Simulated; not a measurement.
# CsBr, PBEsol: a self-consistent calculation at fixed positions

Program: an electronic-structure code (development build), plane waves with its own PAW datasets. The cell is a known structure type with other elements put in, then strained and with its atoms displaced. It was generated, and needn't be a real material.

## Input

Lengths are in Å, energies in eV and positions fractional. Keys for the starting density, mixing and convergence are left out.

```yaml
crystal:
  lattice:
    - [0.019918, 3.657884, 3.592482]
    - [3.740154, 0.031565, 3.580835]
    - [3.682401, 3.588484, 0.089318]
  atoms:
    - { symbol: Cs, position: [0.042243, 0.005023, 0.038216] }
    - { symbol: Br, position: [0.485594, 0.534042, 0.441623] }
kpoints:
  mp_grid: { grid: [4, 4, 5], shift: [0.0, 0.0, 0.5] }
magnetization:
  spin_polarized: false
scf:
  occupations: { method: fermi_dirac, width: 0.0505 }
  lower_state_search: "off"
hamiltonian:
  pseudopotentials: { kind: paw }
  xc: pbesol
basis:
  ecutwfc: 420
```

## Result

- Free energy: -8325.6114 eV per cell, -4162.8057 eV per atom (its zero depends on the PAW datasets)
- Energy extrapolated to zero smearing: -8325.6114 eV per cell
- Valence electrons: 16
- k-points at the start of the run: 42
- Spin: not polarised

Electrons near each atom are the smooth valence density's integral over a sphere (radii in Å: Cs 1.40, Br 1.40). The spheres may overlap, only waves up to 11 Å⁻¹ are summed, and the values aren't ionic charges.

| Atom | Electrons |
|---|---|
| Cs 1 | 6.70 |
| Br 2 | 6.10 |

Long-wave Fourier components of the smooth valence density, as its integral over the cell times exp(-iG·r), in electrons:

| h k l | d, Å | Re | Im |
|---|---|---|---|
| 1 1 1 | 4.230 | -0.21 | -3.67 |
| 1 0 0 | 4.198 | 0.18 | -1.71 |
| 0 1 0 | 4.177 | 0.43 | 0.81 |
| 0 0 1 | 4.090 | 0.49 | -2.75 |
| 0 1 1 | 3.700 | 8.10 | -0.53 |
| 1 0 1 | 3.606 | 7.11 | -0.24 |
| 1 1 0 | 3.540 | 7.62 | -1.63 |
| 1 -1 0 | 2.597 | 3.99 | 0.14 |
| 1 2 1 | 2.586 | 3.78 | -1.05 |
| 1 1 2 | 2.569 | 3.08 | -0.27 |
| 2 1 1 | 2.563 | 3.27 | -0.79 |
| 1 0 -1 | 2.531 | 3.78 | -0.57 |
| 0 1 -1 | 2.491 | 3.32 | -0.63 |
| 0 2 1 | 2.231 | -0.08 | -0.29 |

This state isn't known to be the ground state.
